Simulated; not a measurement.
# Ru4Ho2, r2SCAN: a self-consistent calculation at fixed positions

Program: an electronic-structure code (development build), plane waves with its own PAW datasets. The cell is a known structure type with other elements put in, at an estimated volume. It was generated, and needn't be a real material.

## Input

Lengths are in Å, energies in eV and positions fractional. Keys for the starting density, mixing and convergence are left out.

```yaml
crystal:
  lattice:
    - [0.0, 3.745564, 3.745564]
    - [3.745564, 0.0, 3.745564]
    - [3.745564, 3.745564, 0.0]
  atoms:
    - { symbol: Ru, position: [0.625, 0.625, 0.625] }
    - { symbol: Ru, position: [0.125, 0.625, 0.625] }
    - { symbol: Ru, position: [0.625, 0.625, 0.125] }
    - { symbol: Ru, position: [0.625, 0.125, 0.625] }
    - { symbol: Ho, position: [0.0, 0.0, 0.0] }
    - { symbol: Ho, position: [0.25, 0.25, 0.25] }
kpoints:
  mp_grid: { grid: [4, 4, 4], shift: [0.0, 0.0, 0.0] }
magnetization:
  spin_polarized: false
scf:
  occupations: { method: fermi_dirac }
  lower_state_search: standard
hamiltonian:
  pseudopotentials: { kind: paw }
  xc: r2scan
basis:
  ecutwfc: 500
```

## Result

- Free energy: -46219.9959 eV per cell, -7703.3326 eV per atom (its zero depends on the PAW datasets)
- Energy extrapolated to zero smearing: -46219.5687 eV per cell
- Valence electrons: 106
- k-points at the start of the run: 36 (the crystal's symmetry wasn't imposed)
- Spin: not polarised

Electrons near each atom are the smooth valence density's integral over a sphere (radii in Å: Ru 1.40, Ho 1.40). The spheres may overlap, only waves up to 11 Å⁻¹ are summed, and the values aren't ionic charges.

| Atom | Electrons |
|---|---|
| Ru 1 | 15.31 |
| Ru 2 | 15.31 |
| Ru 3 | 15.31 |
| Ru 4 | 15.31 |
| Ho 5 | 19.03 |
| Ho 6 | 19.03 |

Long-wave Fourier components of the smooth valence density, as the integral over the cell of the density times exp(-iG·r), in electrons:

| h k l | d, Å | Re | Im |
|---|---|---|---|
| 0 0 1 | 4.325 | -1.00 | 1.00 |
| 0 1 0 | 4.325 | -1.00 | 1.00 |
| 1 0 0 | 4.325 | -1.00 | 1.00 |
| 1 1 1 | 4.325 | -1.00 | -1.00 |
| 0 1 -1 | 2.648 | 24.5 | 0.00 |
| 1 0 -1 | 2.648 | 24.5 | 0.00 |
| 1 1 2 | 2.648 | 24.5 | 0.00 |
| 1 2 1 | 2.648 | 24.5 | 0.00 |
| 1 -1 0 | 2.648 | 24.5 | 0.00 |
| 2 1 1 | 2.648 | 24.5 | 0.00 |
| 0 1 2 | 2.259 | 20.5 | 20.5 |
| 0 2 1 | 2.259 | 20.5 | 20.5 |
| 1 0 2 | 2.259 | 20.5 | 20.5 |
| 1 1 -1 | 2.259 | 20.5 | -20.5 |

This state isn't known to be the ground state. Spin polarisation was switched off, and a magnetic state may lie much lower.
